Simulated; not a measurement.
# Se7Al4Li4, PBE: a self-consistent calculation at fixed positions

Program: an electronic-structure code (development build), plane waves with its own PAW datasets. The cell is a crystal's, with a point defect. It was generated, and needn't be a real material.

## Input

Lengths are in Å, energies in eV and positions fractional. Keys for the starting density, mixing and convergence are left out.

```yaml
crystal:
  lattice:
    - [6.765825, -0.005861, 0.015516]
    - [-0.0071, 8.247483, -0.038974]
    - [0.014836, -0.030759, 6.48055]
  atoms:
    - { symbol: Se, position: [0.066741, 0.117789, 0.638122] }
    - { symbol: Se, position: [0.936356, 0.891458, 0.132446] }
    - { symbol: Se, position: [0.428693, 0.615299, 0.141444] }
    - { symbol: Se, position: [0.559531, 0.389354, 0.637926] }
    - { symbol: Se, position: [0.40827, 0.138028, 0.114807] }
    - { symbol: Se, position: [0.589288, 0.859047, 0.61455] }
    - { symbol: Se, position: [0.098304, 0.644526, 0.60603] }
    - { symbol: Al, position: [0.07811, 0.11837, 0.987044] }
    - { symbol: Al, position: [0.919631, 0.871434, 0.497371] }
    - { symbol: Al, position: [0.425819, 0.628588, 0.495663] }
    - { symbol: Al, position: [0.570166, 0.373112, 0.999425] }
    - { symbol: Li, position: [0.093467, 0.619343, 0.999285] }
    - { symbol: Li, position: [0.9167, 0.374679, 0.499735] }
    - { symbol: Li, position: [0.411479, 0.117742, 0.506309] }
    - { symbol: Li, position: [0.589355, 0.872335, 0.999434] }
kpoints:
  mp_grid: { grid: [3, 3, 3], shift: [0.0, 0.0, 0.0] }
magnetization:
  spin_polarized: false
scf:
  occupations: { method: fermi_dirac }
  lower_state_search: "off"
hamiltonian:
  pseudopotentials: { kind: paw }
  xc: pbe
total_charge: 1
basis:
  ecutwfc: 420
```

## Result

- Free energy: -41270.5579 eV per cell, -2751.3705 eV per atom (its zero depends on the PAW datasets)
- Energy extrapolated to zero smearing: -41270.5008 eV per cell
- Valence electrons: 135
- k-points at the start of the run: 14
- Spin: not polarised

Electrons near each atom are the smooth valence density's integral over a sphere (radii in Å: Se 1.40, Al 1.40, Li 1.40). The spheres may overlap, only waves up to 11 Å⁻¹ are summed, and the values aren't ionic charges.

| Atom | Electrons |
|---|---|
| Se 1 | 15.21 |
| Se 2 | 15.19 |
| Se 3 | 15.21 |
| Se 4 | 15.18 |
| Se 5 | 15.13 |
| Se 6 | 15.22 |
| Se 7 | 15.21 |
| Al 8 | 2.20 |
| Al 9 | 2.28 |
| Al 10 | 2.44 |
| Al 11 | 2.09 |
| Li 12 | 2.62 |
| Li 13 | 2.58 |
| Li 14 | 2.78 |
| Li 15 | 2.77 |

Long-wave Fourier components of the smooth valence density, as its integral over the cell times exp(-iG·r), in electrons:

| h k l | d, Å | Re | Im |
|---|---|---|---|
| 0 1 0 | 8.247 | 10.2 | 12.0 |
| 1 0 0 | 6.766 | -13.0 | -10.2 |
| 0 0 1 | 6.480 | -11.5 | 9.49 |
| 1 -1 0 | 5.235 | 20.4 | -2.63 |
| 1 1 0 | 5.226 | 9.80 | 13.6 |
| 0 1 -1 | 5.119 | 0.88 | 6.42 |
| 0 1 1 | 5.072 | 14.6 | -4.50 |
| 1 0 1 | 4.691 | -12.8 | 2.27 |
| 1 0 -1 | 4.669 | -2.85 | -11.5 |
| 0 2 0 | 4.124 | 0.08 | -13.0 |
| 1 -1 1 | 4.091 | 7.09 | -11.4 |
| 1 1 -1 | 4.073 | -7.71 | 9.29 |
| 1 1 1 | 4.063 | 10.2 | 6.85 |
| 1 -1 -1 | 4.053 | 11.7 | 1.86 |

This state isn't known to be the ground state.
